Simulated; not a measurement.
# SnB2S6Mg, a composed functional: a self-consistent calculation at fixed positions

Program: an electronic-structure code (development build), plane waves with its own PAW datasets. The cell is a known structure type with other elements put in, at an estimated volume. It was generated, and needn't be a real material.

## Input

Lengths are in Å, energies in eV and positions fractional. Keys for the starting density, mixing and convergence are left out.

```yaml
crystal:
  lattice:
    - [2.823965, 4.89125, 0.0]
    - [-2.823965, 4.89125, 0.0]
    - [-2.823965, 1.630413, 5.971508]
  atoms:
    - { symbol: Sn, position: [0.5, 0.0, 0.5] }
    - { symbol: B, position: [0.27, 0.46, 0.81] }
    - { symbol: B, position: [0.73, 0.54, 0.19] }
    - { symbol: S, position: [0.524, 0.243, 0.735] }
    - { symbol: S, position: [0.233, 0.789, 0.735] }
    - { symbol: S, position: [0.978, 0.498, 0.735] }
    - { symbol: S, position: [0.476, 0.757, 0.265] }
    - { symbol: S, position: [0.767, 0.211, 0.265] }
    - { symbol: S, position: [0.022, 0.502, 0.265] }
    - { symbol: Mg, position: [0.0, 0.0, 0.0] }
kpoints:
  mp_grid: { grid: [4, 4, 3], shift: [0.0, 0.5, 0.5] }
magnetization:
  spin_polarized: false
scf:
  occupations: { method: fermi_dirac }
  lower_state_search: "off"
hamiltonian:
  pseudopotentials: { kind: paw }
  xc: { exchange: r2scan, correlation: pbesol }
basis:
  ecutwfc: 500
```

## Result

- Free energy: -13742.5114 eV per cell, -1374.2511 eV per atom (its zero depends on the PAW datasets)
- Energy extrapolated to zero smearing: -13742.5100 eV per cell
- Valence electrons: 66
- k-points at the start of the run: 24
- Spin: not polarised

Electrons near each atom are the smooth valence density's integral over a sphere (radii in Å: Sn 1.40, B 1.15, S 1.32, Mg 1.40). The spheres may overlap, only waves up to 11 Å⁻¹ are summed, and the values aren't ionic charges.

| Atom | Electrons |
|---|---|
| Sn 1 | 12.21 |
| B 2 | 4.44 |
| B 3 | 4.44 |
| S 4 | 5.87 |
| S 5 | 5.87 |
| S 6 | 5.87 |
| S 7 | 5.87 |
| S 8 | 5.87 |
| S 9 | 5.87 |
| Mg 10 | 9.00 |

Long-wave Fourier components of the smooth valence density, as its integral over the cell times exp(-iG·r), in electrons:

| h k l | d, Å | Re | Im |
|---|---|---|---|
| 0 0 1 | 5.971 | -3.89 | 0.00 |
| 0 1 1 | 4.718 | -1.91 | 0.00 |
| 1 0 0 | 4.718 | -1.91 | 0.00 |
| 1 1 0 | 4.718 | -1.91 | 0.00 |
| 1 1 1 | 4.293 | 8.67 | 0.00 |
| 0 1 0 | 4.293 | 8.67 | 0.00 |
| 1 0 -1 | 4.293 | 8.67 | 0.00 |
| 0 1 2 | 3.303 | 23.0 | 0.00 |
| 1 0 1 | 3.303 | 23.0 | 0.00 |
| 1 1 -1 | 3.303 | 23.0 | 0.00 |
| 0 0 2 | 2.986 | -2.75 | 0.00 |
| 1 0 -2 | 2.890 | -2.17 | 0.00 |
| 1 1 2 | 2.890 | -2.18 | 0.00 |
| 0 1 -1 | 2.890 | -2.17 | 0.00 |

This state isn't known to be the ground state.
